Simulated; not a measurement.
# Se2PtRb2, a composed functional: a self-consistent calculation at fixed positions

Program: an electronic-structure code (development build), plane waves with its own PAW datasets. The cell is a known structure type with other elements put in, then strained and with its atoms displaced. It was generated, and needn't be a real material.

## Input

Lengths are in Å, energies in eV and positions fractional. Keys for the starting density, mixing and convergence are left out.

```yaml
crystal:
  lattice:
    - [0.031549, -0.063913, 3.770764]
    - [4.877831, -3.605708, 1.992508]
    - [5.007304, 3.822529, -1.90696]
  atoms:
    - { symbol: Se, position: [0.693567, 0.790087, 0.224852] }
    - { symbol: Se, position: [0.339732, 0.172932, 0.845367] }
    - { symbol: Pt, position: [0.086615, 0.005962, 0.05418] }
    - { symbol: Rb, position: [0.483941, 0.660061, 0.71166] }
    - { symbol: Rb, position: [0.508536, 0.321349, 0.33146] }
kpoints:
  mp_grid: { grid: [4, 2, 2], shift: [0, 0, 0] }
magnetization:
  spin_polarized: false
scf:
  occupations: { method: fermi_dirac }
hamiltonian:
  pseudopotentials: { kind: paw }
  xc:
    exchange: pbe
    correlation: pbe
    exx: { coeff: 0.217, omega: 0.117 }
basis:
  ecutwfc: 420
```

## Result

The hybrid ran on the mesh above. Its free energy and density were then corrected to a 5×3×3 mesh, by adding the change that a PBE run showed between the two meshes.

- Free energy: -30007.4771 eV per cell, -6001.4954 eV per atom (its zero depends on the PAW datasets)
- Valence electrons: 68
- k-points at the start of the run: 12
- Spin: not polarised

Electrons near each atom are the smooth valence density's integral over a sphere (radii in Å: Se 1.40, Pt 1.40, Rb 1.40). The spheres may overlap, only waves up to 11 Å⁻¹ are summed, and the values aren't ionic charges.

| Atom | Electrons |
|---|---|
| Se 1 | 15.69 |
| Se 2 | 15.47 |
| Pt 3 | 17.64 |
| Rb 4 | 7.47 |
| Rb 5 | 7.49 |

Long-wave Fourier components of the smooth valence density, as the integral over the cell of the density times exp(-iG·r), in electrons:

| h k l | d, Å | Re | Im |
|---|---|---|---|
| 0 0 1 | 6.029 | 20.1 | -6.90 |
| 0 1 0 | 5.778 | 19.0 | 0.22 |
| 0 1 1 | 4.938 | 32.9 | -7.73 |
| 0 1 -1 | 3.678 | 5.14 | -0.21 |
| 1 1 0 | 3.542 | -8.17 | -6.74 |
| 1 0 -1 | 3.500 | -8.80 | -4.82 |
| 1 1 -1 | 3.403 | -3.88 | -6.42 |
| 1 0 0 | 3.307 | -9.30 | -5.28 |
| 0 1 2 | 3.056 | 24.0 | -11.5 |
| 0 0 2 | 3.014 | -11.8 | 1.59 |
| 0 2 1 | 2.957 | 25.2 | -4.30 |
| 0 2 0 | 2.889 | -9.09 | -4.89 |
| 1 0 -2 | 2.807 | 10.1 | 1.17 |
| 1 2 0 | 2.797 | 6.17 | -6.13 |

This state isn't known to be the ground state.
